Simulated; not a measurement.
# Bi4Yb2, r2SCAN: a self-consistent calculation at fixed positions

Program: an electronic-structure code (development build), plane waves with its own PAW datasets. The cell is a known structure type with other elements put in, at an estimated volume. It was generated, and needn't be a real material.

## Input

Lengths are in Å, energies in eV and positions fractional. Keys for the starting density, mixing and convergence are left out.

```yaml
crystal:
  lattice:
    - [4.406755, 0.0, 0.0]
    - [0.0, 4.406755, 0.0]
    - [0.0, 0.0, 9.121552]
  atoms:
    - { symbol: Bi, position: [0.0, 0.0, 0.0] }
    - { symbol: Bi, position: [0.5, 0.5, 0.0] }
    - { symbol: Bi, position: [0.5, 0.0, 0.63] }
    - { symbol: Bi, position: [0.0, 0.5, 0.37] }
    - { symbol: Yb, position: [0.5, 0.0, 0.28] }
    - { symbol: Yb, position: [0.0, 0.5, 0.72] }
kpoints:
  mp_grid: { grid: [4, 4, 2], shift: [0.5, 0.5, 0.5] }
magnetization:
  spin_polarized: false
scf:
  occupations: { method: cold, width: 0.0298 }
  lower_state_search: standard
hamiltonian:
  pseudopotentials: { kind: paw }
  xc: r2scan
basis:
  ecutwfc: 500
```

## Result

- Free energy: -77258.4848 eV per cell, -12876.4141 eV per atom (its zero depends on the PAW datasets)
- Energy extrapolated to zero smearing: -77258.4861 eV per cell
- Valence electrons: 108
- k-points at the start of the run: 3
- Spin: not polarised

Electrons near each atom are the smooth valence density's integral over a sphere (radii in Å: Bi 1.40, Yb 1.40). The spheres may overlap, only waves up to 11 Å⁻¹ are summed, and the values aren't ionic charges.

| Atom | Electrons |
|---|---|
| Bi 1 | 12.91 |
| Bi 2 | 12.91 |
| Bi 3 | 12.92 |
| Bi 4 | 12.92 |
| Yb 5 | 22.01 |
| Yb 6 | 22.01 |

Long-wave Fourier components of the smooth valence density, as the integral over the cell of the density times exp(-iG·r), in electrons:

| h k l | d, Å | Re | Im |
|---|---|---|---|
| 0 0 1 | 9.122 | 0.12 | 0.00 |
| 0 0 2 | 4.561 | -16.2 | 0.00 |
| 0 1 1 | 3.968 | 0.00 | -22.1 |
| 0 1 -1 | 3.968 | 0.00 | 22.1 |
| 1 0 1 | 3.968 | 0.00 | 22.1 |
| 1 0 -1 | 3.968 | 0.00 | -22.1 |
| 0 1 2 | 3.169 | 0.00 | -4.28 |
| 0 1 -2 | 3.169 | 0.00 | 4.28 |
| 1 0 2 | 3.169 | 0.00 | 4.28 |
| 1 0 -2 | 3.169 | 0.00 | -4.28 |
| 1 1 0 | 3.116 | -33.4 | 0.00 |
| 1 -1 0 | 3.116 | -33.4 | 0.00 |
| 0 0 3 | 3.041 | 45.9 | 0.00 |
| 1 1 1 | 2.949 | 32.2 | 0.00 |

This state isn't known to be the ground state.
